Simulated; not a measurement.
# Ni2SnMn, r2SCAN: a self-consistent calculation at fixed positions

Program: an electronic-structure code (development build), plane waves with its own PAW datasets. The cell is strained, with displaced atoms. It was generated, and needn't be a real material.

## Input

Lengths are in Å, energies in eV and positions fractional. Keys for the starting density, mixing and convergence are left out.

```yaml
crystal:
  lattice:
    - [0.032556, 3.052341, 3.137934]
    - [3.111125, -0.001616, 3.172107]
    - [3.004539, 2.979926, 0.10497]
  atoms:
    - { symbol: Ni, position: [0.203911, 0.213604, 0.282306] }
    - { symbol: Ni, position: [0.724841, 0.743569, 0.745499] }
    - { symbol: Sn, position: [0.579982, 0.508778, 0.508608] }
    - { symbol: Mn, position: [0.975354, 0.016892, 0.047413] }
kpoints:
  mp_grid: { grid: [5, 5, 5], shift: [0.5, 0.0, 0.0] }
magnetization:
  spin_polarized: false
scf:
  occupations: { method: fermi_dirac }
  lower_state_search: "off"
hamiltonian:
  pseudopotentials: { kind: paw }
  xc: r2scan
basis:
  ecutwfc: 500
```

## Result

- Free energy: -21630.3145 eV per cell, -5407.5786 eV per atom (its zero depends on the PAW datasets)
- Energy extrapolated to zero smearing: -21630.1881 eV per cell
- Valence electrons: 65
- k-points at the start of the run: 63
- Spin: not polarised

Electrons near each atom are the smooth valence density's integral over a sphere (radii in Å: Ni 1.38, Sn 1.40, Mn 1.40). The spheres may overlap, only waves up to 11 Å⁻¹ are summed, and the values aren't ionic charges.

| Atom | Electrons |
|---|---|
| Ni 1 | 17.92 |
| Ni 2 | 17.92 |
| Sn 3 | 12.69 |
| Mn 4 | 14.51 |

Long-wave Fourier components of the smooth valence density, as its integral over the cell times exp(-iG·r), in electrons:

| h k l | d, Å | Re | Im |
|---|---|---|---|
| 0 1 0 | 3.579 | 4.80 | -0.34 |
| 1 1 1 | 3.575 | 2.24 | 2.19 |
| 1 0 0 | 3.528 | 5.04 | 6.68 |
| 0 0 1 | 3.416 | -1.67 | -2.52 |
| 1 1 0 | 3.099 | -7.93 | -13.6 |
| 0 1 1 | 3.038 | -9.64 | -6.38 |
| 1 0 1 | 3.016 | -9.83 | -9.61 |
| 1 2 1 | 2.221 | 33.1 | 2.39 |
| 2 1 1 | 2.188 | 30.3 | 4.69 |
| 1 -1 0 | 2.168 | 35.3 | 1.61 |
| 0 1 -1 | 2.136 | 34.6 | 6.28 |
| 1 0 -1 | 2.122 | 32.7 | 7.67 |
| 1 1 2 | 2.114 | 32.6 | -3.52 |
| 2 2 1 | 1.893 | 8.35 | 5.44 |

This state isn't known to be the ground state.
